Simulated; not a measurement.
# Ni4CeCd, r2SCAN: a self-consistent calculation at fixed positions

Program: an electronic-structure code (development build), plane waves with its own PAW datasets. The cell is a slab in vacuum. It was generated, and needn't be a real material.

## Input

Lengths are in Å, energies in eV and positions fractional. Keys for the starting density, mixing and convergence are left out.

```yaml
crystal:
  lattice:
    - [5.112284, 0.0, 0.0]
    - [2.563136, 4.450662, 0.0]
    - [0.0, 0.0, 19.74447994]
  atoms:
    - { symbol: Ni, position: [0.884832, 0.949992, 0.55268406] }
    - { symbol: Ni, position: [0.730407, 0.675533, 0.44890782] }
    - { symbol: Ni, position: [0.863484, 0.443068, 0.56949993] }
    - { symbol: Ni, position: [0.414089, 0.866865, 0.56518274] }
    - { symbol: Ce, position: [0.422659, 0.440091, 0.47869076] }
    - { symbol: Cd, position: [0.053764, 0.054015, 0.43050007] }
kpoints:
  mp_grid: { grid: [4, 4, 1], shift: [0.5, 0.5, 0.0] }
magnetization:
  spin_polarized: false
scf:
  occupations: { method: fermi_dirac }
  lower_state_search: standard
hamiltonian:
  pseudopotentials: { kind: paw }
  xc: r2scan
efield:
  axis: 3
  dipole_correction: true
  amplitude: 0.122
basis:
  ecutwfc: 500
```

## Result

- Free energy: -38234.3749 eV per cell, -6372.3958 eV per atom (its zero depends on the PAW datasets)
- Energy extrapolated to zero smearing: -38234.2432 eV per cell
- Valence electrons: 104
- k-points at the start of the run: 8
- Spin: not polarised

Electrons near each atom are the smooth valence density's integral over a sphere (radii in Å: Ni 1.38, Ce 1.40, Cd 1.40). The spheres may overlap, only waves up to 11 Å⁻¹ are summed, and the values aren't ionic charges.

| Atom | Electrons |
|---|---|
| Ni 1 | 17.43 |
| Ni 2 | 17.46 |
| Ni 3 | 17.42 |
| Ni 4 | 17.44 |
| Ce 5 | 9.43 |
| Cd 6 | 18.82 |

Long-wave Fourier components of the smooth valence density, as the integral over the cell of the density times exp(-iG·r), in electrons:

| h k l | d, Å | Re | Im |
|---|---|---|---|
| 0 0 1 | 19.744 | -95.9 | 4.90 |
| 0 0 2 | 9.872 | 73.6 | -8.89 |
| 0 0 3 | 6.582 | -42.4 | 11.2 |
| 0 0 4 | 4.936 | 8.82 | -11.2 |
| 0 1 0 | 4.451 | 12.3 | 16.9 |
| 1 1 0 | 4.436 | 4.11 | -30.1 |
| 1 0 0 | 4.430 | 15.6 | 21.0 |
| 0 1 1 | 4.342 | -13.0 | -16.6 |
| 0 1 -1 | 4.342 | -8.85 | -15.4 |
| 1 1 1 | 4.328 | -2.26 | 24.0 |
| 1 1 -1 | 4.328 | -5.22 | 29.5 |
| 1 0 1 | 4.323 | -16.7 | -22.0 |
| 1 0 -1 | 4.323 | -10.8 | -17.4 |
| 0 1 2 | 4.057 | 10.8 | 13.5 |

This state isn't known to be the ground state. Spin polarisation was switched off, and a magnetic state may lie much lower.
